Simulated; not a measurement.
# In4Co2, a composed functional: a self-consistent calculation at fixed positions

Program: an electronic-structure code (development build), plane waves with its own PAW datasets. The cell is a crystal's, with a point defect. It was generated, and needn't be a real material.

## Input

Lengths are in Å, energies in eV and positions fractional. Keys for the starting density, mixing and convergence are left out.

```yaml
crystal:
  lattice:
    - [5.60317, 0.0197, 0.009704]
    - [0.022169, 6.269386, -0.0332]
    - [0.005246, -0.015949, 3.006613]
  atoms:
    - { symbol: In, position: [0.231902, 0.351221, 0.952824] }
    - { symbol: In, position: [0.821161, 0.655812, 0.999815] }
    - { symbol: In, position: [0.651844, 0.143953, 0.499488] }
    - { symbol: Co, position: [0.275865, 0.891066, 0.58752] }
    - { symbol: In, position: [0.970618, 0.978809, 0.980866] }
    - { symbol: Co, position: [0.507778, 0.516898, 0.478325] }
kpoints:
  mp_grid: { grid: [3, 3, 6], shift: [0.5, 0.5, 0.5] }
magnetization:
  spin_polarized: false
scf:
  occupations: { method: fermi_dirac, width: 0.0212 }
  lower_state_search: "off"
hamiltonian:
  pseudopotentials: { kind: paw }
  xc: { exchange: slater, correlation: lyp }
basis:
  ecutwfc: 420
```

## Result

- Free energy: -31653.7301 eV per cell, -5275.6217 eV per atom (its zero depends on the PAW datasets)
- Energy extrapolated to zero smearing: -31653.7239 eV per cell
- Valence electrons: 86
- k-points at the start of the run: 27
- Spin: not polarised

Electrons near each atom are the smooth valence density's integral over a sphere (radii in Å: In 1.40, Co 1.39). The spheres may overlap, only waves up to 11 Å⁻¹ are summed, and the values aren't ionic charges.

| Atom | Electrons |
|---|---|
| In 1 | 11.75 |
| In 2 | 11.99 |
| In 3 | 11.82 |
| Co 4 | 16.76 |
| In 5 | 12.51 |
| Co 6 | 16.99 |

Long-wave Fourier components of the smooth valence density, as its integral over the cell times exp(-iG·r), in electrons:

| h k l | d, Å | Re | Im |
|---|---|---|---|
| 0 1 0 | 6.269 | 1.65 | 4.60 |
| 1 0 0 | 5.603 | -7.71 | -4.70 |
| 1 1 0 | 4.192 | 15.6 | 0.77 |
| 1 -1 0 | 4.163 | 15.4 | -9.54 |
| 0 2 0 | 3.135 | 15.7 | 4.69 |
| 0 0 1 | 3.006 | -8.59 | 7.99 |
| 2 0 0 | 2.801 | -6.53 | 2.43 |
| 1 2 0 | 2.744 | 23.2 | 1.98 |
| 1 -2 0 | 2.727 | -35.1 | -6.52 |
| 0 1 -1 | 2.722 | 1.01 | -6.99 |
| 0 1 1 | 2.700 | -3.56 | 5.16 |
| 1 0 1 | 2.653 | 35.2 | 6.40 |
| 1 0 -1 | 2.645 | 19.2 | 3.11 |
| 2 1 0 | 2.564 | -21.8 | -0.90 |

This state isn't known to be the ground state.
